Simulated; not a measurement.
# Pt12Yb6, PBE: a self-consistent calculation at fixed positions

Program: an electronic-structure code (development build), plane waves with its own PAW datasets. The cell is a slab in vacuum. It was generated, and needn't be a real material.

## Input

Lengths are in Å, energies in eV and positions fractional. Keys for the starting density, mixing and convergence are left out.

```yaml
crystal:
  lattice:
    - [5.066541, 0.0, 0.0]
    - [2.36145, 4.621934, 0.0]
    - [0.0, 0.0, 20.373259]
  atoms:
    - { symbol: Pt, position: [0.702012, 0.675241, 0.034244] }
    - { symbol: Pt, position: [0.996478, 0.004716, 0.244905] }
    - { symbol: Pt, position: [0.355465, 0.308862, 0.448018] }
    - { symbol: Pt, position: [0.214651, 0.700568, 0.034317] }
    - { symbol: Pt, position: [0.503349, 0.990776, 0.244174] }
    - { symbol: Pt, position: [0.799021, 0.316278, 0.456666] }
    - { symbol: Pt, position: [0.867509, 0.805637, 0.144275] }
    - { symbol: Pt, position: [0.162209, 0.162171, 0.348782] }
    - { symbol: Pt, position: [0.5075, 0.444567, 0.562651] }
    - { symbol: Pt, position: [0.70347, 0.179388, 0.045536] }
    - { symbol: Pt, position: [0.981328, 0.514345, 0.241518] }
    - { symbol: Pt, position: [0.354621, 0.811361, 0.441278] }
    - { symbol: Yb, position: [0.172415, 0.155507, 0.120492] }
    - { symbol: Yb, position: [0.501179, 0.459842, 0.319361] }
    - { symbol: Yb, position: [0.811823, 0.767263, 0.52551] }
    - { symbol: Yb, position: [0.517212, 0.482225, 0.163712] }
    - { symbol: Yb, position: [0.834232, 0.813066, 0.372841] }
    - { symbol: Yb, position: [0.139078, 0.134639, 0.5866] }
kpoints:
  mp_grid: { grid: [4, 4, 1], shift: [0.0, 0.0, 0.0] }
magnetization:
  spin_polarized: false
scf:
  occupations: { method: fermi_dirac }
  lower_state_search: "off"
hamiltonian:
  pseudopotentials: { kind: paw }
  xc: pbe
basis:
  ecutwfc: 420
```

## Result

- Free energy: -233054.4448 eV per cell, -12947.4692 eV per atom (its zero depends on the PAW datasets)
- Energy extrapolated to zero smearing: -233054.0054 eV per cell
- Valence electrons: 360
- k-points at the start of the run: 10
- Spin: not polarised

Electrons near each atom are the smooth valence density's integral over a sphere (radii in Å: Pt 1.40, Yb 1.40). The spheres may overlap, only waves up to 11 Å⁻¹ are summed, and the values aren't ionic charges.

| Atom | Electrons |
|---|---|
| Pt 1 | 17.19 |
| Pt 2 | 17.53 |
| Pt 3 | 17.58 |
| Pt 4 | 17.13 |
| Pt 5 | 17.43 |
| Pt 6 | 17.54 |
| Pt 7 | 17.47 |
| Pt 8 | 17.43 |
| Pt 9 | 17.08 |
| Pt 10 | 17.15 |
| Pt 11 | 17.48 |
| Pt 12 | 17.38 |
| Yb 13 | 22.26 |
| Yb 14 | 22.29 |
| Yb 15 | 22.23 |
| Yb 16 | 22.29 |
| Yb 17 | 22.27 |
| Yb 18 | 22.05 |

Long-wave Fourier components of the smooth valence density, as the integral over the cell of the density times exp(-iG·r), in electrons:

| h k l | d, Å | Re | Im |
|---|---|---|---|
| 0 0 1 | 20.373 | -53.2 | -164 |
| 0 0 2 | 10.187 | 45.5 | -39.7 |
| 0 0 3 | 6.791 | -19.1 | -14.7 |
| 0 0 4 | 5.093 | 5.75 | -39.6 |
| 0 1 0 | 4.622 | -2.15 | -2.14 |
| 1 0 0 | 4.512 | -1.60 | 10.9 |
| 0 1 1 | 4.507 | 2.54 | 16.1 |
| 0 1 -1 | 4.507 | -3.63 | 14.7 |
| 1 0 1 | 4.405 | 9.60 | 6.90 |
| 1 0 -1 | 4.405 | -4.78 | 2.98 |
| 1 1 0 | 4.373 | 6.99 | -6.33 |
| 1 1 1 | 4.275 | 19.6 | 7.49 |
| 1 1 -1 | 4.275 | 3.36 | 8.55 |
| 0 1 2 | 4.209 | -15.1 | 8.24 |

This state isn't known to be the ground state.
